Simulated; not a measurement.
# O6HfNa2H6, a composed functional: a self-consistent calculation at fixed positions

Program: an electronic-structure code (development build), plane waves with its own PAW datasets. The cell is strained, with displaced atoms. It was generated, and needn't be a real material.

## Input

Lengths are in Å, energies in eV and positions fractional. Keys for the starting density, mixing and convergence are left out.

```yaml
crystal:
  lattice:
    - [3.023813, 1.758102, 4.813716]
    - [-3.088112, 1.825073, 4.829959]
    - [0.025849, -3.514307, 4.796642]
  atoms:
    - { symbol: O, position: [0.585794, 0.853039, 0.278486] }
    - { symbol: O, position: [0.30819, 0.588647, 0.855572] }
    - { symbol: O, position: [0.866487, 0.28604, 0.600883] }
    - { symbol: O, position: [0.401569, 0.137518, 0.717576] }
    - { symbol: O, position: [0.702926, 0.41023, 0.1426] }
    - { symbol: O, position: [0.133402, 0.705128, 0.416628] }
    - { symbol: Hf, position: [0.50142, 0.491983, 0.499702] }
    - { symbol: Na, position: [0.841582, 0.845436, 0.817126] }
    - { symbol: Na, position: [0.161758, 0.175504, 0.155879] }
    - { symbol: H, position: [0.640683, 0.941865, 0.364865] }
    - { symbol: H, position: [0.366398, 0.635158, 0.95254] }
    - { symbol: H, position: [0.942713, 0.35722, 0.641986] }
    - { symbol: H, position: [0.352077, 0.070831, 0.626648] }
    - { symbol: H, position: [0.62772, 0.361423, 0.067308] }
    - { symbol: H, position: [0.042073, 0.629629, 0.373106] }
kpoints:
  mp_grid: { grid: [4, 4, 4], shift: [0.0, 0.5, 0.5] }
magnetization:
  spin_polarized: false
scf:
  occupations: { method: cold, width: 0.0283 }
  lower_state_search: "off"
hamiltonian:
  pseudopotentials: { kind: paw }
  xc:
    exchange: { pbe: { weight: 1.0, kappa: 0.611, mu: 0.1781 } }
    correlation: { pbe: { weight: 1.0, beta: 0.0326 } }
basis:
  ecutwfc: 420
```

## Result

- Free energy: -22151.5563 eV per cell, -1476.7704 eV per atom (its zero depends on the PAW datasets)
- Energy extrapolated to zero smearing: -22151.5563 eV per cell
- Valence electrons: 86
- k-points at the start of the run: 32
- Spin: not polarised

Electrons near each atom are the smooth valence density's integral over a sphere (radii in Å: O 0.95, Hf 1.40, Na 1.40, H 0.66). The spheres may overlap, only waves up to 11 Å⁻¹ are summed, and the values aren't ionic charges.

| Atom | Electrons |
|---|---|
| O 1 | 5.72 |
| O 2 | 5.85 |
| O 3 | 5.90 |
| O 4 | 5.82 |
| O 5 | 5.88 |
| O 6 | 5.80 |
| Hf 7 | 24.28 |
| Na 8 | 8.32 |
| Na 9 | 8.31 |
| H 10 | 0.75 |
| H 11 | 1.01 |
| H 12 | 1.20 |
| H 13 | 0.96 |
| H 14 | 1.06 |
| H 15 | 0.91 |

Long-wave Fourier components of the smooth valence density, as its integral over the cell times exp(-iG·r), in electrons:

| h k l | d, Å | Re | Im |
|---|---|---|---|
| 0 1 0 | 5.029 | -19.6 | -1.62 |
| 0 0 1 | 4.964 | -19.2 | 1.10 |
| 1 0 0 | 4.931 | -19.2 | -0.11 |
| 1 1 1 | 4.813 | -34.5 | -1.12 |
| 1 1 0 | 4.294 | 17.6 | 0.57 |
| 1 0 1 | 4.277 | 16.0 | 0.18 |
| 0 1 1 | 4.244 | 17.4 | 0.97 |
| 0 1 -1 | 3.090 | 17.4 | -1.51 |
| 1 -1 0 | 3.055 | 18.5 | -0.03 |
| 1 0 -1 | 3.032 | 15.8 | -1.39 |
| 1 2 1 | 3.005 | 5.90 | 1.24 |
| 2 1 1 | 2.974 | 7.07 | -0.13 |
| 1 1 2 | 2.971 | 6.70 | 1.46 |
| 1 -1 1 | 2.624 | -4.15 | 1.96 |

This state isn't known to be the ground state.
